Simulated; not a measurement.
# Ru2O4, PBE +U: a self-consistent calculation at fixed positions

Program: an electronic-structure code (development build), plane waves with its own PAW datasets. The cell is a known structure type with other elements put in, at an estimated volume. It was generated, and needn't be a real material.

## Input

Lengths are in Å, energies in eV and positions fractional. Keys for the starting density, mixing and convergence are left out.

```yaml
crystal:
  lattice:
    - [4.68871584, 0.0, 0.0]
    - [0.0, 4.68871584, 0.0]
    - [0.0, 0.0, 3.08213522]
  atoms:
    - { symbol: Ru, position: [0.0, 0.0, 0.0], spin: 4.0 }
    - { symbol: Ru, position: [0.5, 0.5, 0.5], spin: 4.0 }
    - { symbol: O, position: [0.304, 0.304, 0.0] }
    - { symbol: O, position: [0.696, 0.696, 0.0] }
    - { symbol: O, position: [0.804, 0.196, 0.5] }
    - { symbol: O, position: [0.196, 0.804, 0.5] }
kpoints:
  mp_grid: { grid: [4, 4, 6], shift: [0.0, 0.0, 0.5] }
magnetization:
  spin_polarized: true
scf:
  occupations: { method: fermi_dirac }
hamiltonian:
  pseudopotentials: { kind: paw }
  xc: pbe
  hubbard:
    projectors: all-electron-ortho-atomic
    sites: [{ species: Ru, l: d, u_eff: 1.54 }]
basis:
  ecutwfc: 420
```

## Result

- Free energy: -14020.3698 eV per cell, -2336.7283 eV per atom (its zero depends on the PAW datasets)
- Energy extrapolated to zero smearing: -14020.3275 eV per cell
- Valence electrons: 56
- k-points at the start of the run: 48 (the crystal's symmetry wasn't imposed)
- Spin: collinear
- Total spin moment of the cell: about 0.0 μB

Electrons near each atom are the smooth valence density's integral over a sphere (radii in Å: Ru 1.40, O 0.95). The spheres may overlap, only waves up to 11 Å⁻¹ are summed, and the values aren't ionic charges. The spin moments are the program's own, from other spheres that don't overlap.

| Atom | Electrons | Spin moment, μB |
|---|---|---|
| Ru 1 | 15.48 | 0.78 |
| Ru 2 | 15.48 | -0.78 |
| O 3 | 5.67 | -0.03 |
| O 4 | 5.67 | -0.03 |
| O 5 | 5.67 | 0.03 |
| O 6 | 5.67 | 0.03 |

Long-wave Fourier components of the smooth valence density, as its integral over the cell times exp(-iG·r), in electrons:

| h k l | d, Å | Re | Im |
|---|---|---|---|
| 1 1 0 | 3.315 | 22.5 | 0.00 |
| 1 -1 0 | 3.315 | 22.6 | 0.00 |
| 0 1 1 | 2.575 | 11.0 | 0.00 |
| 0 1 -1 | 2.575 | 11.0 | 0.00 |
| 1 0 1 | 2.575 | 11.0 | 0.00 |
| 1 0 -1 | 2.575 | 11.0 | 0.00 |
| 0 2 0 | 2.344 | 3.45 | 0.00 |
| 2 0 0 | 2.344 | 3.45 | 0.00 |
| 1 1 1 | 2.257 | -12.2 | 0.00 |
| 1 1 -1 | 2.257 | -12.2 | 0.00 |
| 1 -1 1 | 2.257 | 12.2 | 0.00 |
| 1 -1 -1 | 2.257 | 12.2 | 0.00 |
| 1 2 0 | 2.097 | 7.64 | 0.00 |
| 1 -2 0 | 2.097 | -7.64 | 0.00 |

This state isn't known to be the ground state.
